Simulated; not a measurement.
# Cr2Sb4, PBE +U: a self-consistent calculation at fixed positions

Program: an electronic-structure code (development build), plane waves with its own PAW datasets. The cell is a crystal's, with a point defect. It was generated, and needn't be a real material.

## Input

Lengths are in Å, energies in eV and positions fractional. Keys for the starting density, mixing and convergence are left out.

```yaml
crystal:
  lattice:
    - [6.105565, 0.000653, 0.002845]
    - [0.000745, 6.966276, 0.00467]
    - [0.001544, 0.002223, 3.316505]
  atoms:
    - { symbol: Cr, position: [0.979855, 0.001314, 0.022069], spin: 3, spin_axis: [0.00047, 0.00067, 1.0] }
    - { symbol: Sb, position: [0.516027, 0.490068, 0.458979] }
    - { symbol: Sb, position: [0.161626, 0.365513, 0.02704] }
    - { symbol: Sb, position: [0.828299, 0.651976, 0.0122] }
    - { symbol: Cr, position: [0.673914, 0.118809, 0.473392], spin: -3, spin_axis: [0.00047, 0.00067, 1.0] }
    - { symbol: Sb, position: [0.324261, 0.869595, 0.501317] }
kpoints:
  mp_grid: { grid: [3, 3, 5], shift: [0.5, 0.5, 0.0] }
magnetization:
  noncollinear: true
  spin_orbit: false
scf:
  occupations: { method: gaussian, width: 0.016 }
hamiltonian:
  pseudopotentials: { kind: paw }
  xc: pbe
  hubbard:
    sites: [{ species: Cr, l: d, u_eff: 4.54 }]
    projectors: all-electron-ortho-atomic
basis:
  ecutwfc: 420
```

## Result

- Free energy: -32686.2183 eV per cell, -5447.7030 eV per atom (its zero depends on the PAW datasets)
- Energy extrapolated to zero smearing: -32686.2180 eV per cell
- Valence electrons: 88
- k-points at the start of the run: 45
- Spin: spinor wavefunctions
- Total spin moment of the cell: about (0.0, 0.0, -0.1) μB

Electrons near each atom are the smooth valence density's integral over a sphere (radii in Å: Cr 1.40, Sb 1.40). The spheres may overlap, only waves up to 11 Å⁻¹ are summed, and the values aren't ionic charges. The spin moments are the program's own, under a smooth weight round each atom that overlaps its neighbours', so an atom can show some of a neighbour's spin and they needn't add up to the total.

| Atom | Electrons | Spin moment (x, y, z), μB |
|---|---|---|
| Cr 1 | 13.26 | 0.00, 0.00, 3.62 |
| Sb 2 | 13.30 | 0.00, 0.00, 0.01 |
| Sb 3 | 13.17 | 0.00, 0.00, 0.01 |
| Sb 4 | 13.25 | 0.00, 0.00, 0.01 |
| Cr 5 | 13.08 | 0.00, 0.00, -3.69 |
| Sb 6 | 13.12 | 0.00, 0.00, 0.00 |

Eigenvalues of the Hubbard occupation matrices (spin and orbital together):

- Cr 1 3d: 0.03 0.04 0.04 0.07 0.11 0.89 0.94 0.96 0.97 0.97
- Cr 5 3d: 0.02 0.03 0.04 0.04 0.06 0.93 0.95 0.97 0.97 0.98

Long-wave Fourier components of the smooth valence density, as the integral over the cell of the density times exp(-iG·r), in electrons:

| h k l | d, Å | Re | Im |
|---|---|---|---|
| 0 1 0 | 6.966 | 1.55 | 1.01 |
| 1 0 0 | 6.106 | 0.97 | 2.88 |
| 1 1 0 | 4.592 | 7.16 | 1.73 |
| 1 -1 0 | 4.591 | 9.35 | 1.11 |
| 0 2 0 | 3.483 | 15.8 | 1.25 |
| 0 0 1 | 3.317 | 0.16 | -7.78 |
| 2 0 0 | 3.053 | -1.80 | -0.58 |
| 1 2 0 | 3.026 | 29.7 | 1.35 |
| 1 -2 0 | 3.025 | -32.7 | 1.83 |
| 0 1 1 | 2.996 | -7.72 | 2.18 |
| 0 1 -1 | 2.993 | -4.04 | -0.25 |
| 1 0 1 | 2.915 | 35.3 | 0.80 |
| 1 0 -1 | 2.913 | 33.0 | -0.21 |
| 2 1 0 | 2.796 | -22.7 | 2.34 |

This state isn't known to be the ground state.
